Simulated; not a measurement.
# CdTlSe2, HSE06: a self-consistent calculation at fixed positions

Program: an electronic-structure code (development build), plane waves with its own PAW datasets. The cell is a known structure type with other elements put in, at an estimated volume. It was generated, and needn't be a real material.

## Input

Lengths are in Å, energies in eV and positions fractional. Keys for the starting density, mixing and convergence are left out.

```yaml
crystal:
  lattice:
    - [1.860752, 3.222915, 0.0]
    - [-1.860752, 3.222915, 0.0]
    - [0.0, 0.0, 6.952934]
  atoms:
    - { symbol: Cd, position: [0.0, 0.0, 0.0] }
    - { symbol: Tl, position: [0.0, 0.0, 0.5] }
    - { symbol: Se, position: [0.3333, 0.3334, 0.245] }
    - { symbol: Se, position: [0.6667, 0.6666, 0.755] }
kpoints:
  mp_grid: { grid: [3, 3, 2], shift: [0, 0, 0] }
magnetization:
  spin_polarized: false
scf:
  occupations: { method: cold, width: 0.0149 }
hamiltonian:
  pseudopotentials: { kind: paw }
  xc: hse06
basis:
  ecutwfc: 420
```

## Result

The hybrid ran on the mesh above. Its free energy and density were then corrected to a 6×6×3 mesh, by adding the change that a PBE run showed between the two meshes.

- Free energy: -30647.3808 eV per cell, -7661.8452 eV per atom (its zero depends on the PAW datasets)
- Valence electrons: 65
- k-points at the start of the run: 8
- Spin: not polarised

Electrons near each atom are the smooth valence density's integral over a sphere (radii in Å: Cd 1.40, Tl 1.40, Se 1.40). The spheres may overlap, only waves up to 11 Å⁻¹ are summed, and the values aren't ionic charges.

| Atom | Electrons |
|---|---|
| Cd 1 | 18.74 |
| Tl 2 | 11.36 |
| Se 3 | 15.18 |
| Se 4 | 15.18 |

Long-wave Fourier components of the smooth valence density, as its integral over the cell times exp(-iG·r), in electrons:

| h k l | d, Å | Re | Im |
|---|---|---|---|
| 0 0 1 | 6.953 | 7.94 | 0.00 |
| 0 0 2 | 3.477 | -1.22 | 0.00 |
| 0 1 0 | 3.223 | 10.1 | 0.00 |
| 1 0 0 | 3.223 | 10.1 | 0.00 |
| 1 1 0 | 3.223 | 10.1 | 0.00 |
| 0 1 1 | 2.924 | -12.4 | 0.00 |
| 0 1 -1 | 2.924 | 24.7 | 0.00 |
| 1 0 1 | 2.924 | -12.4 | 0.00 |
| 1 0 -1 | 2.924 | 24.7 | 0.00 |
| 1 1 1 | 2.924 | 24.7 | 0.00 |
| 1 1 -1 | 2.924 | -12.4 | 0.00 |
| 0 1 2 | 2.364 | 24.4 | 0.00 |
| 0 1 -2 | 2.364 | 26.3 | 0.00 |
| 1 0 2 | 2.364 | 24.3 | 0.00 |

This state isn't known to be the ground state.
